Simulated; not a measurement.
# Y2As2O8, PBE: a self-consistent calculation at fixed positions

Program: an electronic-structure code (development build), plane waves with its own PAW datasets. The cell is strained, with displaced atoms. It was generated, and needn't be a real material.

## Input

Lengths are in Å, energies in eV and positions fractional. Keys for the starting density, mixing and convergence are left out.

```yaml
crystal:
  lattice:
    - [-3.441987, 3.440172, 3.151935]
    - [3.435139, -3.460708, 3.166979]
    - [3.449885, 3.468606, -3.174506]
  atoms:
    - { symbol: "Y", position: [0.003447, 0.00077, 0.006184] }
    - { symbol: "Y", position: [0.747675, 0.253363, 0.499891] }
    - { symbol: As, position: [0.507778, 0.505144, 0.002633] }
    - { symbol: As, position: [0.255109, 0.761099, 0.505709] }
    - { symbol: O, position: [0.470408, 0.30273, 0.167476] }
    - { symbol: O, position: [0.052394, 0.37759, 0.315691] }
    - { symbol: O, position: [0.132712, 0.303061, 0.815365] }
    - { symbol: O, position: [0.047204, 0.71682, 0.671915] }
    - { symbol: O, position: [0.270136, 0.95244, 0.333791] }
    - { symbol: O, position: [0.705527, 0.5266, 0.819988] }
    - { symbol: O, position: [0.630766, 0.946291, 0.679909] }
    - { symbol: O, position: [0.685396, 0.865359, 0.166274] }
kpoints:
  mp_grid: { grid: [4, 4, 4], shift: [0.5, 0.0, 0.5] }
magnetization:
  spin_polarized: false
scf:
  occupations: { method: fermi_dirac, width: 0.0363 }
hamiltonian:
  pseudopotentials: { kind: paw }
  xc: pbe
basis:
  ecutwfc: 420
```

## Result

- Free energy: -21956.2200 eV per cell, -1829.6850 eV per atom (its zero depends on the PAW datasets)
- Energy extrapolated to zero smearing: -21956.2200 eV per cell
- Valence electrons: 100
- k-points at the start of the run: 32
- Spin: not polarised

Electrons near each atom are the smooth valence density's integral over a sphere (radii in Å: Y 1.40, As 1.40, O 0.95). The spheres may overlap, only waves up to 11 Å⁻¹ are summed, and the values aren't ionic charges.

| Atom | Electrons |
|---|---|
| Y 1 | 9.19 |
| Y 2 | 9.17 |
| As 3 | 16.31 |
| As 4 | 16.09 |
| O 5 | 5.82 |
| O 6 | 5.76 |
| O 7 | 5.78 |
| O 8 | 5.80 |
| O 9 | 5.83 |
| O 10 | 5.79 |
| O 11 | 5.78 |
| O 12 | 5.85 |

Long-wave Fourier components of the smooth valence density, as the integral over the cell of the density times exp(-iG·r), in electrons:

| h k l | d, Å | Re | Im |
|---|---|---|---|
| 0 0 1 | 4.882 | 0.12 | 0.47 |
| 1 -1 0 | 4.871 | 0.46 | -0.85 |
| 0 1 -1 | 4.678 | -3.96 | -3.36 |
| 1 0 -1 | 4.660 | -3.77 | 4.42 |
| 0 1 0 | 4.650 | -3.78 | 4.34 |
| 1 0 0 | 4.648 | -4.25 | -3.57 |
| 1 -1 1 | 3.454 | 41.3 | 0.20 |
| 1 -1 -1 | 3.442 | 41.0 | 1.56 |
| 1 1 -1 | 3.159 | 0.18 | 0.85 |
| 0 1 -2 | 2.784 | -11.0 | 12.4 |
| 1 -2 1 | 2.777 | -12.6 | -12.2 |
| 1 0 -2 | 2.777 | -13.2 | -11.9 |
| 1 0 1 | 2.769 | -12.8 | 13.1 |
| 1 -2 0 | 2.768 | -12.5 | 12.5 |

This state isn't known to be the ground state.
